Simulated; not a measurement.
# In4Sr2As4, PBE: a self-consistent calculation at fixed positions

Program: an electronic-structure code (development build), plane waves with its own PAW datasets. The cell is strained, with displaced atoms. It was generated, and needn't be a real material.

## Input

Lengths are in Å, energies in eV and positions fractional. Keys for the starting density, mixing and convergence are left out.

```yaml
crystal:
  lattice:
    - [2.04387, 3.528594, 0.003356]
    - [-2.063169, 3.539736, 0.004074]
    - [-0.003076, 0.0184, 17.505966]
  atoms:
    - { symbol: In, position: [0.25145, 0.284949, 0.185191] }
    - { symbol: In, position: [0.641331, 0.708634, 0.670797] }
    - { symbol: In, position: [0.285443, 0.377958, 0.340826] }
    - { symbol: In, position: [0.631674, 0.643105, 0.828524] }
    - { symbol: Sr, position: [0.014179, 0.016054, 0.99724] }
    - { symbol: Sr, position: [0.11207, 0.898565, 0.506445] }
    - { symbol: As, position: [0.368281, 0.337058, 0.609516] }
    - { symbol: As, position: [0.675262, 0.684197, 0.108178] }
    - { symbol: As, position: [0.261289, 0.338407, 0.886071] }
    - { symbol: As, position: [0.649315, 0.690726, 0.380294] }
kpoints:
  mp_grid: { grid: [5, 5, 1], shift: [0.0, 0.0, 0.0] }
magnetization:
  spin_polarized: false
scf:
  occupations: { method: fermi_dirac }
  lower_state_search: "off"
hamiltonian:
  pseudopotentials: { kind: paw }
  xc: pbe
basis:
  ecutwfc: 420
```

## Result

- Free energy: -48907.4519 eV per cell, -4890.7452 eV per atom (its zero depends on the PAW datasets)
- Energy extrapolated to zero smearing: -48907.4388 eV per cell
- Valence electrons: 132
- k-points at the start of the run: 13
- Spin: not polarised

Electrons near each atom are the smooth valence density's integral over a sphere (radii in Å: In 1.40, Sr 1.40, As 1.40). The spheres may overlap, only waves up to 11 Å⁻¹ are summed, and the values aren't ionic charges.

| Atom | Electrons |
|---|---|
| In 1 | 11.55 |
| In 2 | 11.63 |
| In 3 | 11.79 |
| In 4 | 11.64 |
| Sr 5 | 8.14 |
| Sr 6 | 8.18 |
| As 7 | 14.37 |
| As 8 | 14.24 |
| As 9 | 14.35 |
| As 10 | 14.43 |

Long-wave Fourier components of the smooth valence density, as the integral over the cell of the density times exp(-iG·r), in electrons:

| h k l | d, Å | Re | Im |
|---|---|---|---|
| 0 0 1 | 17.506 | -1.41 | 0.24 |
| 0 0 2 | 8.753 | -0.07 | 2.07 |
| 0 0 3 | 5.835 | 2.02 | 2.35 |
| 0 0 4 | 4.377 | -48.0 | -3.07 |
| 0 1 0 | 3.559 | -26.2 | 5.08 |
| 1 0 0 | 3.543 | -23.7 | -8.47 |
| 1 1 0 | 3.534 | -33.6 | -8.29 |
| 0 0 5 | 3.501 | 4.20 | 1.44 |
| 0 1 1 | 3.489 | 1.55 | -5.48 |
| 0 1 -1 | 3.487 | 1.86 | -2.68 |
| 1 0 1 | 3.473 | 7.08 | -2.41 |
| 1 0 -1 | 3.472 | 9.35 | 8.55 |
| 1 1 1 | 3.466 | -6.14 | -0.95 |
| 1 1 -1 | 3.463 | -3.32 | -14.3 |

This state isn't known to be the ground state.
